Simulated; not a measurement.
# O2, PBE: a self-consistent calculation at fixed positions

Program: an electronic-structure code (development build), plane waves with its own PAW datasets. The system is an isolated atom, molecule or cluster in a periodic box.

## Input

Lengths are in Å, energies in eV and positions fractional. Keys for the starting density, mixing and convergence are left out.

```yaml
crystal:
  lattice:
    - [7.418757, 0.0, 0.0]
    - [0.0, 7.921217, 0.0]
    - [0.0, 0.0, 7.364659]
  atoms:
    - { symbol: O, position: [0.398021, 0.013881, 0.799795] }
    - { symbol: O, position: [0.543774, 0.086036, 0.613408] }
kpoints:
  mp_grid: { grid: [1, 1, 1], shift: [0.0, 0.0, 0.0] }
magnetization:
  spin_polarized: false
scf:
  occupations: { method: fermi_dirac }
  lower_state_search: "off"
hamiltonian:
  pseudopotentials: { kind: paw }
  xc: pbe
basis:
  ecutwfc: 420
```

## Result

- Free energy: -1124.9045 eV per cell, -562.4522 eV per atom (its zero depends on the PAW datasets)
- Energy extrapolated to zero smearing: -1124.7658 eV per cell
- Valence electrons: 12
- k-points at the start of the run: 1
- Spin: not polarised

Electrons near each atom are the smooth valence density's integral over a sphere (radii in Å: O 0.95). The spheres may overlap, only waves up to 11 Å⁻¹ are summed, and the values aren't ionic charges.

| Atom | Electrons |
|---|---|
| O 1 | 5.04 |
| O 2 | 5.04 |

Long-wave Fourier components of the smooth valence density, as its integral over the cell times exp(-iG·r), in electrons:

| h k l | d, Å | Re | Im |
|---|---|---|---|
| 0 1 0 | 7.921 | 10.5 | -3.41 |
| 1 0 0 | 7.419 | -9.94 | -1.84 |
| 0 0 1 | 7.365 | -2.53 | 9.05 |
| 1 1 0 | 5.415 | -8.21 | 1.08 |
| 1 -1 0 | 5.415 | -9.10 | -4.93 |
| 0 1 1 | 5.394 | 0.41 | 9.95 |
| 0 1 -1 | 5.394 | -4.08 | -6.14 |
| 1 0 1 | 5.227 | 4.60 | -9.38 |
| 1 0 -1 | 5.227 | 0.48 | 5.37 |
| 1 1 1 | 4.362 | 1.40 | -9.83 |
| 1 1 -1 | 4.362 | 1.19 | 2.79 |
| 1 -1 1 | 4.362 | 6.52 | -6.73 |
| 1 -1 -1 | 4.362 | -1.53 | 6.72 |
| 0 2 0 | 3.961 | 7.01 | -5.09 |

This state isn't known to be the ground state.
